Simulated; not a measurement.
# Cu10La5, r2SCAN: a self-consistent calculation at fixed positions

Program: an electronic-structure code (development build), plane waves with its own PAW datasets. The cell is a slab in vacuum. It was generated, and needn't be a real material.

## Input

Lengths are in Å, energies in eV and positions fractional. Keys for the starting density, mixing and convergence are left out.

```yaml
crystal:
  lattice:
    - [4.237703, 0.0, 0.0]
    - [1.959379, -3.661627, 0.0]
    - [0.0, 0.0, 33.95575989]
  atoms:
    - { symbol: Cu, position: [0.703628, 0.646493, 0.3021437] }
    - { symbol: Cu, position: [0.730365, 0.571561, 0.40854171] }
    - { symbol: Cu, position: [0.802162, 0.477529, 0.52486302] }
    - { symbol: Cu, position: [0.82645, 0.457763, 0.63255573] }
    - { symbol: Cu, position: [0.857059, 0.357017, 0.74719717] }
    - { symbol: Cu, position: [0.354812, 0.298559, 0.29810459] }
    - { symbol: Cu, position: [0.41768, 0.227141, 0.41348851] }
    - { symbol: Cu, position: [0.420387, 0.160219, 0.52102716] }
    - { symbol: Cu, position: [0.476799, 0.092427, 0.62987443] }
    - { symbol: Cu, position: [0.505566, 0.044379, 0.74967428] }
    - { symbol: La, position: [0.014, 0.993228, 0.25032572] }
    - { symbol: La, position: [0.064851, 0.930179, 0.35147251] }
    - { symbol: La, position: [0.089913, 0.842961, 0.46718498] }
    - { symbol: La, position: [0.141375, 0.788951, 0.57876645] }
    - { symbol: La, position: [0.141013, 0.736209, 0.68763507] }
kpoints:
  mp_grid: { grid: [5, 5, 1], shift: [0.0, 0.0, 0.0] }
magnetization:
  spin_polarized: false
scf:
  occupations: { method: fermi_dirac }
  lower_state_search: "off"
hamiltonian:
  pseudopotentials: { kind: paw }
  xc: r2scan
efield:
  axis: 3
  dipole_correction: true
basis:
  ecutwfc: 500
```

## Result

- Free energy: -97635.8842 eV per cell, -6509.0589 eV per atom (its zero depends on the PAW datasets)
- Energy extrapolated to zero smearing: -97635.7463 eV per cell
- Valence electrons: 245
- k-points at the start of the run: 13
- Spin: not polarised

Electrons near each atom are the smooth valence density's integral over a sphere (radii in Å: Cu 1.40, La 1.40). The spheres may overlap, only waves up to 11 Å⁻¹ are summed, and the values aren't ionic charges.

| Atom | Electrons |
|---|---|
| Cu 1 | 18.82 |
| Cu 2 | 18.66 |
| Cu 3 | 18.70 |
| Cu 4 | 18.75 |
| Cu 5 | 18.44 |
| Cu 6 | 18.82 |
| Cu 7 | 18.67 |
| Cu 8 | 18.71 |
| Cu 9 | 18.74 |
| Cu 10 | 18.42 |
| La 11 | 8.23 |
| La 12 | 8.27 |
| La 13 | 8.25 |
| La 14 | 8.27 |
| La 15 | 8.20 |

Long-wave Fourier components of the smooth valence density, as its integral over the cell times exp(-iG·r), in electrons:

| h k l | d, Å | Re | Im |
|---|---|---|---|
| 0 0 1 | 33.956 | -138 | 8.40 |
| 0 0 2 | 16.978 | -24.1 | 5.19 |
| 0 0 3 | 11.319 | 40.5 | -6.68 |
| 0 0 4 | 8.489 | 24.0 | -16.7 |
| 0 0 5 | 6.791 | -16.5 | 12.2 |
| 0 0 6 | 5.659 | -28.7 | 26.9 |
| 0 0 7 | 4.851 | 8.33 | -15.7 |
| 0 0 8 | 4.245 | 40.8 | -72.0 |
| 0 0 9 | 3.773 | -36.8 | 125 |
| 1 0 0 | 3.736 | -31.3 | 28.6 |
| 1 0 1 | 3.714 | 7.39 | -10.3 |
| 1 0 -1 | 3.714 | 33.4 | -16.9 |
| 0 1 0 | 3.662 | -16.3 | -38.9 |
| 1 0 2 | 3.649 | 0.98 | -17.6 |

This state isn't known to be the ground state.
